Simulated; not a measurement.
# N2GaF6, r2SCANh: a self-consistent calculation at fixed positions

Program: an electronic-structure code (development build), plane waves with its own PAW datasets. The cell is a known structure type with other elements put in, at an estimated volume. It was generated, and needn't be a real material.

## Input

Lengths are in Å, energies in eV and positions fractional. Keys for the starting density, mixing and convergence are left out.

```yaml
crystal:
  lattice:
    - [2.938624, 5.089846, 0.0]
    - [-2.938624, 5.089846, 0.0]
    - [0.0, 0.0, 4.873321]
  atoms:
    - { symbol: "N", position: [0.33333, 0.33334, 0.33] }
    - { symbol: "N", position: [0.66667, 0.66666, 0.67] }
    - { symbol: Ga, position: [0.0, 0.0, 0.0] }
    - { symbol: F, position: [0.139, 0.722, 0.799] }
    - { symbol: F, position: [0.139, 0.139, 0.799] }
    - { symbol: F, position: [0.722, 0.139, 0.799] }
    - { symbol: F, position: [0.861, 0.278, 0.201] }
    - { symbol: F, position: [0.278, 0.861, 0.201] }
    - { symbol: F, position: [0.861, 0.861, 0.201] }
kpoints:
  mp_grid: { grid: [2, 2, 3], shift: [0, 0, 0] }
magnetization:
  spin_polarized: false
scf:
  occupations: { method: gaussian, width: 0.0113 }
hamiltonian:
  pseudopotentials: { kind: paw }
  xc: r2scanh
basis:
  ecutwfc: 500
```

## Result

The hybrid ran on the mesh above. Its free energy and density were then corrected to a 4×4×4 mesh, by adding the change that an r2SCAN run showed between the two meshes.

- Free energy: -9388.6793 eV per cell, -1043.1866 eV per atom (its zero depends on the PAW datasets)
- Valence electrons: 65
- k-points at the start of the run: 4
- Spin: not polarised

Electrons near each atom are the smooth valence density's integral over a sphere (radii in Å: N 1.02, Ga 1.40, F 0.96). The spheres may overlap, only waves up to 11 Å⁻¹ are summed, and the values aren't ionic charges.

| Atom | Electrons |
|---|---|
| N 1 | 3.71 |
| N 2 | 3.71 |
| Ga 3 | 16.09 |
| F 4 | 6.70 |
| F 5 | 6.70 |
| F 6 | 6.70 |
| F 7 | 6.70 |
| F 8 | 6.70 |
| F 9 | 6.70 |

Long-wave Fourier components of the smooth valence density, as its integral over the cell times exp(-iG·r), in electrons:

| h k l | d, Å | Re | Im |
|---|---|---|---|
| 0 1 0 | 5.090 | 21.3 | 0.00 |
| 1 0 0 | 5.090 | 21.3 | 0.00 |
| 1 1 0 | 5.090 | 21.3 | 0.00 |
| 0 0 1 | 4.873 | 18.8 | 0.00 |
| 0 1 1 | 3.520 | 16.3 | 0.00 |
| 0 1 -1 | 3.520 | 13.7 | 0.00 |
| 1 1 1 | 3.520 | 13.7 | 0.00 |
| 1 1 -1 | 3.520 | 16.3 | 0.00 |
| 1 0 1 | 3.520 | 16.3 | 0.00 |
| 1 0 -1 | 3.520 | 13.7 | 0.00 |
| 1 2 0 | 2.939 | 6.90 | 0.00 |
| 1 -1 0 | 2.939 | 6.90 | 0.00 |
| 2 1 0 | 2.939 | 6.90 | 0.00 |
| 0 2 0 | 2.545 | -7.12 | 0.00 |

This state isn't known to be the ground state.
